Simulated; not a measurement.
# PdTm, a composed functional: a self-consistent calculation at fixed positions

Program: an electronic-structure code (development build), plane waves with its own PAW datasets. The cell is a slab in vacuum. It was generated, and needn't be a real material.

## Input

Lengths are in Å, energies in eV and positions fractional. Keys for the starting density, mixing and convergence are left out.

```yaml
crystal:
  lattice:
    - [3.457155, 0.0, 0.0]
    - [0.206139, -3.493477, 0.0]
    - [0.0, 0.0, 14.46041]
  atoms:
    - { symbol: Pd, position: [0.100801, 0.041204, 0.049745] }
    - { symbol: Tm, position: [0.522239, 0.544242, 0.189682] }
kpoints:
  mp_grid: { grid: [5, 5, 1], shift: [0.0, 0.0, 0.0] }
magnetization:
  spin_polarized: false
scf:
  occupations: { method: fermi_dirac }
  lower_state_search: standard
hamiltonian:
  pseudopotentials: { kind: paw }
  xc: { exchange: r2scan, correlation: pbesol }
basis:
  ecutwfc: 500
```

## Result

- Free energy: -19925.9712 eV per cell, -9962.9856 eV per atom (its zero depends on the PAW datasets)
- Energy extrapolated to zero smearing: -19925.7980 eV per cell
- Valence electrons: 41
- k-points at the start of the run: 13
- Spin: not polarised

Electrons near each atom are the smooth valence density's integral over a sphere (radii in Å: Pd 1.40, Tm 1.40). The spheres may overlap, only waves up to 11 Å⁻¹ are summed, and the values aren't ionic charges.

| Atom | Electrons |
|---|---|
| Pd 1 | 17.04 |
| Tm 2 | 20.74 |

Long-wave Fourier components of the smooth valence density, as its integral over the cell times exp(-iG·r), in electrons:

| h k l | d, Å | Re | Im |
|---|---|---|---|
| 0 0 1 | 14.460 | 25.2 | -26.3 |
| 0 0 2 | 7.230 | -1.77 | -24.4 |
| 0 0 3 | 4.820 | -8.70 | -4.27 |
| 0 0 4 | 3.615 | 4.92 | 4.71 |
| 0 1 0 | 3.494 | -3.73 | 1.32 |
| 1 0 0 | 3.451 | -6.29 | -5.30 |
| 0 1 1 | 3.396 | 8.97 | 9.68 |
| 0 1 -1 | 3.396 | 2.49 | -12.5 |
| 1 0 1 | 3.357 | 3.36 | 5.83 |
| 1 0 -1 | 3.357 | 3.76 | -18.4 |
| 0 1 2 | 3.146 | 21.9 | -1.95 |
| 0 1 -2 | 3.146 | 19.5 | -9.46 |
| 1 0 2 | 3.115 | 16.6 | -2.14 |
| 1 0 -2 | 3.115 | 22.0 | -12.6 |

This state isn't known to be the ground state.
